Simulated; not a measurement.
# F6Cs2MnNa, PBE: a self-consistent calculation at fixed positions

Program: an electronic-structure code (development build), plane waves with its own PAW datasets. The cell is a known structure type with other elements put in, then strained and with its atoms displaced. It was generated, and needn't be a real material.

## Input

Lengths are in Å, energies in eV and positions fractional. Keys for the starting density, mixing and convergence are left out.

```yaml
crystal:
  lattice:
    - [-0.003453, 6.106306, -0.001576]
    - [6.107554, -0.003453, -0.004635]
    - [3.055448, 3.052581, -4.47993]
  atoms:
    - { symbol: F, position: [0.21506, 0.225149, 0.576329] }
    - { symbol: F, position: [0.792394, 0.773958, 0.457522] }
    - { symbol: F, position: [0.221643, 0.246129, 0.941257] }
    - { symbol: F, position: [0.208887, 0.803392, 0.984259] }
    - { symbol: F, position: [0.789841, 0.808943, 0.989819] }
    - { symbol: F, position: [0.809779, 0.216478, 0.9749] }
    - { symbol: Cs, position: [0.221125, 0.723682, 0.523282] }
    - { symbol: Cs, position: [0.743452, 0.216534, 0.516605] }
    - { symbol: Mn, position: [0.032252, 0.01059, 0.012111] }
    - { symbol: Na, position: [0.512579, 0.510904, 0.991588] }
kpoints:
  mp_grid: { grid: [4, 4, 4], shift: [0.5, 0.5, 0.0] }
magnetization:
  spin_polarized: false
scf:
  occupations: { method: fermi_dirac }
  lower_state_search: "off"
hamiltonian:
  pseudopotentials: { kind: paw }
  xc: pbe
basis:
  ecutwfc: 420
```

## Result

- Free energy: -21583.1179 eV per cell, -2158.3118 eV per atom (its zero depends on the PAW datasets)
- Energy extrapolated to zero smearing: -21582.9414 eV per cell
- Valence electrons: 84
- k-points at the start of the run: 32
- Spin: not polarised

Electrons near each atom are the smooth valence density's integral over a sphere (radii in Å: F 0.96, Cs 1.40, Mn 1.40, Na 1.40). The spheres may overlap, only waves up to 11 Å⁻¹ are summed, and the values aren't ionic charges.

| Atom | Electrons |
|---|---|
| F 1 | 6.71 |
| F 2 | 6.70 |
| F 3 | 6.92 |
| F 4 | 6.81 |
| F 5 | 6.70 |
| F 6 | 6.73 |
| Cs 7 | 6.73 |
| Cs 8 | 6.72 |
| Mn 9 | 17.15 |
| Na 10 | 8.18 |

Long-wave Fourier components of the smooth valence density, as its integral over the cell times exp(-iG·r), in electrons:

| h k l | d, Å | Re | Im |
|---|---|---|---|
| 0 1 1 | 5.049 | 15.5 | -1.49 |
| 1 0 1 | 5.046 | 13.9 | -2.19 |
| 1 0 0 | 5.044 | 15.5 | -2.08 |
| 0 1 0 | 5.042 | 13.3 | -0.84 |
| 0 0 1 | 4.477 | 22.2 | 6.37 |
| 1 -1 0 | 4.321 | 23.9 | 0.41 |
| 1 1 1 | 4.316 | 23.2 | -8.15 |
| 1 -1 -1 | 3.110 | 15.5 | -1.29 |
| 1 1 2 | 3.109 | 15.2 | -2.16 |
| 1 -1 1 | 3.108 | 13.5 | 0.81 |
| 1 1 0 | 3.105 | 13.6 | -0.92 |
| 0 2 1 | 3.054 | 15.1 | -1.12 |
| 2 0 1 | 3.053 | 14.5 | -8.03 |
| 0 1 2 | 2.683 | 5.70 | 0.77 |

This state isn't known to be the ground state.
